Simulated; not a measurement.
# LaCo2B2, r2SCAN: a self-consistent calculation at fixed positions

Program: an electronic-structure code (development build), plane waves with its own PAW datasets. The cell is strained, with displaced atoms. It was generated, and needn't be a real material.

## Input

Lengths are in Å, energies in eV and positions fractional. Keys for the starting density, mixing and convergence are left out.

```yaml
crystal:
  lattice:
    - [-0.119119, 3.711311, -0.03417]
    - [3.660867, -0.119119, 0.049054]
    - [1.701582, 1.844364, -5.087576]
  atoms:
    - { symbol: La, position: [0.978062, 0.038656, 0.006471] }
    - { symbol: Co, position: [0.759507, 0.231836, 0.534687] }
    - { symbol: Co, position: [0.258638, 0.739303, 0.478683] }
    - { symbol: B, position: [0.377747, 0.399702, 0.239791] }
    - { symbol: B, position: [0.602862, 0.569152, 0.757245] }
kpoints:
  mp_grid: { grid: [5, 5, 4], shift: [0.0, 0.5, 0.0] }
magnetization:
  spin_polarized: false
scf:
  occupations: { method: fermi_dirac }
  lower_state_search: "off"
hamiltonian:
  pseudopotentials: { kind: paw }
  xc: r2scan
basis:
  ecutwfc: 500
```

## Result

- Free energy: -16840.3929 eV per cell, -3368.0786 eV per atom (its zero depends on the PAW datasets)
- Energy extrapolated to zero smearing: -16840.3366 eV per cell
- Valence electrons: 51
- k-points at the start of the run: 51
- Spin: not polarised

Electrons near each atom are the smooth valence density's integral over a sphere (radii in Å: La 1.40, Co 1.39, B 1.15). The spheres may overlap, only waves up to 11 Å⁻¹ are summed, and the values aren't ionic charges.

| Atom | Electrons |
|---|---|
| La 1 | 8.34 |
| Co 2 | 16.90 |
| Co 3 | 16.86 |
| B 4 | 2.64 |
| B 5 | 2.71 |

Long-wave Fourier components of the smooth valence density, as its integral over the cell times exp(-iG·r), in electrons:

| h k l | d, Å | Re | Im |
|---|---|---|---|
| 0 0 1 | 5.093 | -22.2 | 0.96 |
| 1 0 1 | 3.502 | -2.12 | 0.82 |
| 0 1 0 | 3.469 | 2.64 | -1.48 |
| 1 0 0 | 3.463 | 2.45 | 0.54 |
| 0 1 1 | 3.411 | 7.07 | -1.40 |
| 1 -1 0 | 2.689 | -18.2 | 4.62 |
| 0 0 2 | 2.546 | 22.2 | -2.08 |
| 1 0 2 | 2.525 | 12.0 | -0.85 |
| 1 1 1 | 2.522 | -17.9 | 0.12 |
| 0 1 -1 | 2.520 | -0.86 | -1.09 |
| 1 0 -1 | 2.482 | 7.67 | 0.48 |
| 0 1 2 | 2.456 | -3.34 | -0.71 |
| 1 -1 1 | 2.410 | 24.1 | -3.26 |
| 1 -1 -1 | 2.348 | 23.3 | -1.29 |

This state isn't known to be the ground state.
